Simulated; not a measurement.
# Ag2Cd4Ga2Se8, PBEsol: a self-consistent calculation at fixed positions

Program: an electronic-structure code (development build), plane waves with its own PAW datasets. The cell is a known structure type with other elements put in, at an estimated volume. It was generated, and needn't be a real material.

## Input

Lengths are in Å, energies in eV and positions fractional. Keys for the starting density, mixing and convergence are left out.

```yaml
crystal:
  lattice:
    - [8.451875, 0.0, 0.0]
    - [0.0, 7.205718, 0.0]
    - [0.0, 0.0, 6.854746]
  atoms:
    - { symbol: Ag, position: [0.0, 0.33896, 0.50805] }
    - { symbol: Ag, position: [0.5, 0.66104, 0.00805] }
    - { symbol: Cd, position: [0.25226, 0.82638, 0.51089] }
    - { symbol: Cd, position: [0.24774, 0.17362, 0.01089] }
    - { symbol: Cd, position: [0.74774, 0.82638, 0.51089] }
    - { symbol: Cd, position: [0.75226, 0.17362, 0.01089] }
    - { symbol: Ga, position: [0.5, 0.32571, 0.50781] }
    - { symbol: Ga, position: [0.0, 0.67429, 0.00781] }
    - { symbol: Se, position: [0.26431, 0.1725, 0.3949] }
    - { symbol: Se, position: [0.23569, 0.8275, 0.8949] }
    - { symbol: Se, position: [0.73569, 0.1725, 0.3949] }
    - { symbol: Se, position: [0.76431, 0.8275, 0.8949] }
    - { symbol: Se, position: [0.0, 0.6778, 0.3619] }
    - { symbol: Se, position: [0.5, 0.3222, 0.8619] }
    - { symbol: Se, position: [0.5, 0.6394, 0.3949] }
    - { symbol: Se, position: [0.0, 0.3606, 0.8949] }
kpoints:
  mp_grid: { grid: [2, 3, 3], shift: [0.0, 0.5, 0.5] }
magnetization:
  spin_polarized: false
scf:
  occupations: { method: fermi_dirac }
  lower_state_search: "off"
hamiltonian:
  pseudopotentials: { kind: paw }
  xc: pbesol
basis:
  ecutwfc: 420
```

## Result

- Free energy: -98668.5069 eV per cell, -6166.7817 eV per atom (its zero depends on the PAW datasets)
- Energy extrapolated to zero smearing: -98668.5068 eV per cell
- Valence electrons: 272
- k-points at the start of the run: 8
- Spin: not polarised

Electrons near each atom are the smooth valence density's integral over a sphere (radii in Å: Ag 1.40, Cd 1.40, Ga 1.40, Se 1.40). The spheres may overlap, only waves up to 11 Å⁻¹ are summed, and the values aren't ionic charges.

| Atom | Electrons |
|---|---|
| Ag 1 | 18.08 |
| Ag 2 | 18.08 |
| Cd 3 | 18.81 |
| Cd 4 | 18.81 |
| Cd 5 | 18.81 |
| Cd 6 | 18.81 |
| Ga 7 | 12.19 |
| Ga 8 | 12.19 |
| Se 9 | 15.11 |
| Se 10 | 15.11 |
| Se 11 | 15.11 |
| Se 12 | 15.11 |
| Se 13 | 15.12 |
| Se 14 | 15.12 |
| Se 15 | 15.12 |
| Se 16 | 15.12 |

Long-wave Fourier components of the smooth valence density, as its integral over the cell times exp(-iG·r), in electrons:

| h k l | d, Å | Re | Im |
|---|---|---|---|
| 0 1 0 | 7.206 | 0.17 | 0.00 |
| 1 1 0 | 5.483 | 0.00 | -0.80 |
| 1 -1 0 | 5.483 | 0.00 | 0.80 |
| 1 0 1 | 5.324 | -1.58 | -0.60 |
| 1 0 -1 | 5.324 | -1.58 | 0.60 |
| 0 1 1 | 4.966 | 0.24 | -7.31 |
| 0 1 -1 | 4.966 | -0.24 | -7.31 |
| 1 1 1 | 4.282 | 2.99 | -0.50 |
| 1 1 -1 | 4.282 | 2.99 | 0.50 |
| 1 -1 1 | 4.282 | 2.99 | -0.50 |
| 1 -1 -1 | 4.282 | 2.99 | 0.50 |
| 2 0 0 | 4.226 | -11.8 | 0.00 |
| 2 1 0 | 3.645 | -101 | 0.00 |
| 2 -1 0 | 3.645 | -101 | 0.00 |

This state isn't known to be the ground state.
